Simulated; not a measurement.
# Ce2Ru2Si4, r2SCAN: a self-consistent calculation at fixed positions

Program: an electronic-structure code (development build), plane waves with its own PAW datasets. The cell is a known structure type with other elements put in, at an estimated volume. It was generated, and needn't be a real material.

## Input

Lengths are in Å, energies in eV and positions fractional. Keys for the starting density, mixing and convergence are left out.

```yaml
crystal:
  lattice:
    - [4.245074, 0.0, 0.0]
    - [2.122537, -8.27532, 0.0]
    - [0.0, 0.0, -4.195574]
  atoms:
    - { symbol: Ce, position: [0.107, 0.786, 0.75] }
    - { symbol: Ce, position: [0.893, 0.214, 0.25] }
    - { symbol: Ru, position: [0.316, 0.368, 0.75] }
    - { symbol: Ru, position: [0.684, 0.632, 0.25] }
    - { symbol: Si, position: [0.749, 0.502, 0.75] }
    - { symbol: Si, position: [0.251, 0.498, 0.25] }
    - { symbol: Si, position: [0.457, 0.086, 0.75] }
    - { symbol: Si, position: [0.543, 0.914, 0.25] }
kpoints:
  mp_grid: { grid: [5, 2, 4], shift: [0.0, 0.5, 0.0] }
magnetization:
  spin_polarized: false
scf:
  occupations: { method: gaussian, width: 0.0445 }
  lower_state_search: standard
hamiltonian:
  pseudopotentials: { kind: paw }
  xc: r2scan
basis:
  ecutwfc: 500
```

## Result

- Free energy: -27522.8678 eV per cell, -3440.3585 eV per atom (its zero depends on the PAW datasets)
- Energy extrapolated to zero smearing: -27522.8628 eV per cell
- Valence electrons: 72
- k-points at the start of the run: 15
- Spin: not polarised

Electrons near each atom are the smooth valence density's integral over a sphere (radii in Å: Ce 1.40, Ru 1.40, Si 1.40). The spheres may overlap, only waves up to 11 Å⁻¹ are summed, and the values aren't ionic charges.

| Atom | Electrons |
|---|---|
| Ce 1 | 9.28 |
| Ce 2 | 9.28 |
| Ru 3 | 15.67 |
| Ru 4 | 15.67 |
| Si 5 | 3.92 |
| Si 6 | 3.92 |
| Si 7 | 3.51 |
| Si 8 | 3.51 |

Long-wave Fourier components of the smooth valence density, as the integral over the cell of the density times exp(-iG·r), in electrons:

| h k l | d, Å | Re | Im |
|---|---|---|---|
| 0 1 0 | 8.275 | -16.5 | 0.00 |
| 0 2 0 | 4.138 | -8.68 | 0.00 |
| 1 0 0 | 4.112 | -2.98 | 0.00 |
| 1 1 0 | 4.112 | -2.99 | 0.00 |
| 0 1 1 | 3.742 | 6.74 | 0.00 |
| 0 1 -1 | 3.742 | -6.74 | 0.00 |
| 1 2 0 | 3.364 | 13.7 | 0.00 |
| 1 -1 0 | 3.364 | 13.7 | 0.00 |
| 0 2 1 | 2.946 | -20.9 | 0.00 |
| 0 2 -1 | 2.946 | 20.9 | 0.00 |
| 1 0 1 | 2.937 | 21.3 | 0.00 |
| 1 0 -1 | 2.937 | -21.3 | 0.00 |
| 1 1 1 | 2.937 | -21.3 | 0.00 |
| 1 1 -1 | 2.937 | 21.3 | 0.00 |

This state isn't known to be the ground state. Spin polarisation was switched off, and a magnetic state may lie much lower.
